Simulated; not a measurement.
# O4I2Bi2Ba2, r2SCAN: a self-consistent calculation at fixed positions

Program: an electronic-structure code (development build), plane waves with its own PAW datasets. The cell is strained, with displaced atoms. It was generated, and needn't be a real material.

## Input

Lengths are in Å, energies in eV and positions fractional. Keys for the starting density, mixing and convergence are left out.

```yaml
crystal:
  lattice:
    - [5.902736, -1.5e-05, 2.4e-05]
    - [2.951386, -6.840218, -0.000107]
    - [-2.3e-05, -9.9e-05, -5.679577]
  atoms:
    - { symbol: O, position: [0.192449, 0.008039, 0.968421] }
    - { symbol: O, position: [0.722183, 0.998911, 0.510093] }
    - { symbol: O, position: [0.781398, 0.971759, 0.980307] }
    - { symbol: O, position: [0.270742, 0.966387, 0.501652] }
    - { symbol: I, position: [0.77685, 0.490648, 0.763248] }
    - { symbol: I, position: [0.282387, 0.495831, 0.268444] }
    - { symbol: Bi, position: [0.081117, 0.842486, 0.756854] }
    - { symbol: Bi, position: [0.960323, 0.157886, 0.254399] }
    - { symbol: Ba, position: [0.387037, 0.202025, 0.753915] }
    - { symbol: Ba, position: [0.600918, 0.809804, 0.270494] }
kpoints:
  mp_grid: { grid: [4, 3, 3], shift: [0.0, 0.5, 0.5] }
magnetization:
  spin_polarized: false
scf:
  occupations: { method: fermi_dirac }
  lower_state_search: "off"
hamiltonian:
  pseudopotentials: { kind: paw }
  xc: r2scan
basis:
  ecutwfc: 500
```

## Result

- Free energy: -54088.3431 eV per cell, -5408.8343 eV per atom (its zero depends on the PAW datasets)
- Energy extrapolated to zero smearing: -54088.3431 eV per cell
- Valence electrons: 108
- k-points at the start of the run: 19
- Spin: not polarised

Electrons near each atom are the smooth valence density's integral over a sphere (radii in Å: O 0.95, I 1.40, Bi 1.40, Ba 1.40). The spheres may overlap, only waves up to 11 Å⁻¹ are summed, and the values aren't ionic charges.

| Atom | Electrons |
|---|---|
| O 1 | 5.81 |
| O 2 | 5.67 |
| O 3 | 5.70 |
| O 4 | 5.73 |
| I 5 | 15.18 |
| I 6 | 15.17 |
| Bi 7 | 12.93 |
| Bi 8 | 12.60 |
| Ba 9 | 7.49 |
| Ba 10 | 7.59 |

Long-wave Fourier components of the smooth valence density, as the integral over the cell of the density times exp(-iG·r), in electrons:

| h k l | d, Å | Re | Im |
|---|---|---|---|
| 0 1 0 | 6.840 | 11.8 | 0.57 |
| 0 0 1 | 5.680 | -1.19 | 2.40 |
| 1 1 0 | 5.420 | 9.63 | -2.32 |
| 1 0 0 | 5.420 | 11.8 | -2.80 |
| 0 1 1 | 4.370 | -6.24 | 0.99 |
| 0 1 -1 | 4.370 | 6.57 | -2.39 |
| 1 0 -1 | 3.921 | 15.7 | -2.26 |
| 1 1 1 | 3.921 | 10.0 | -3.03 |
| 1 1 -1 | 3.921 | -5.28 | 0.53 |
| 1 0 1 | 3.921 | -4.98 | 6.32 |
| 1 2 0 | 3.609 | 1.20 | 0.43 |
| 1 -1 0 | 3.609 | 7.86 | 0.17 |
| 0 2 0 | 3.420 | 27.4 | 5.76 |
| 1 -1 -1 | 3.046 | -36.9 | 2.58 |

This state isn't known to be the ground state.
